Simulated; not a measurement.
# CaB6Sn2Te2Au2, PBE: a self-consistent calculation at fixed positions

Program: an electronic-structure code (development build), plane waves with its own PAW datasets. The cell is a stack of two films. It was generated, and needn't be a real material.

## Input

Lengths are in Å, energies in eV and positions fractional. Keys for the starting density, mixing and convergence are left out.

```yaml
crystal:
  lattice:
    - [4.510378, -0.026849, -0.015559]
    - [-0.026849, 4.496608, 0.008597]
    - [-0.042963, 0.023738, 12.648177]
  atoms:
    - { symbol: Ca, position: [0.567175, 0.841127, 0.189153] }
    - { symbol: B, position: [0.36513, 0.32788, 0.035099] }
    - { symbol: B, position: [0.771467, 0.323522, 0.044154] }
    - { symbol: B, position: [0.073051, 0.619962, 0.040371] }
    - { symbol: B, position: [0.077886, 0.04185, 0.038943] }
    - { symbol: B, position: [0.081184, 0.336823, 0.11445] }
    - { symbol: B, position: [0.068022, 0.319642, 0.243836] }
    - { symbol: Sn, position: [0.417294, 0.899413, 0.404994] }
    - { symbol: Sn, position: [0.879949, 0.342895, 0.740105] }
    - { symbol: Te, position: [0.883173, 0.385542, 0.413222] }
    - { symbol: Te, position: [0.372635, 0.885781, 0.728672] }
    - { symbol: Au, position: [0.396614, 0.398557, 0.561028] }
    - { symbol: Au, position: [0.884065, 0.895895, 0.896922] }
kpoints:
  mp_grid: { grid: [4, 4, 2], shift: [0.5, 0.5, 0.0] }
magnetization:
  spin_polarized: false
scf:
  occupations: { method: fermi_dirac }
hamiltonian:
  pseudopotentials: { kind: paw }
  xc: pbe
basis:
  ecutwfc: 420
```

## Result

- Free energy: -55054.8174 eV per cell, -4234.9860 eV per atom (its zero depends on the PAW datasets)
- Energy extrapolated to zero smearing: -55054.7377 eV per cell
- Valence electrons: 126
- k-points at the start of the run: 16
- Spin: not polarised

Electrons near each atom are the smooth valence density's integral over a sphere (radii in Å: Ca 1.40, B 1.15, Sn 1.40, Te 1.40, Au 1.40). The spheres may overlap, only waves up to 11 Å⁻¹ are summed, and the values aren't ionic charges.

| Atom | Electrons |
|---|---|
| Ca 1 | 8.38 |
| B 2 | 3.07 |
| B 3 | 2.99 |
| B 4 | 3.14 |
| B 5 | 3.28 |
| B 6 | 4.01 |
| B 7 | 2.63 |
| Sn 8 | 12.18 |
| Sn 9 | 12.10 |
| Te 10 | 14.10 |
| Te 11 | 14.03 |
| Au 12 | 17.78 |
| Au 13 | 17.87 |

Long-wave Fourier components of the smooth valence density, as its integral over the cell times exp(-iG·r), in electrons:

| h k l | d, Å | Re | Im |
|---|---|---|---|
| 0 0 1 | 12.648 | -12.6 | 14.7 |
| 0 0 2 | 6.324 | 2.95 | 9.51 |
| 1 0 0 | 4.510 | -1.99 | 1.76 |
| 0 1 0 | 4.496 | 3.08 | -2.91 |
| 1 0 -1 | 4.257 | 20.6 | 8.86 |
| 0 1 1 | 4.242 | 19.3 | 18.7 |
| 1 0 1 | 4.239 | 22.6 | 17.3 |
| 0 1 -1 | 4.232 | 19.6 | 10.4 |
| 0 0 3 | 4.216 | -3.63 | -18.0 |
| 1 0 -2 | 3.684 | 18.3 | -22.3 |
| 0 1 2 | 3.671 | -22.2 | 6.82 |
| 1 0 2 | 3.660 | -16.3 | 16.0 |
| 0 1 -2 | 3.658 | -1.15 | -24.0 |
| 1 -1 0 | 3.203 | -12.8 | 10.2 |

This state isn't known to be the ground state.
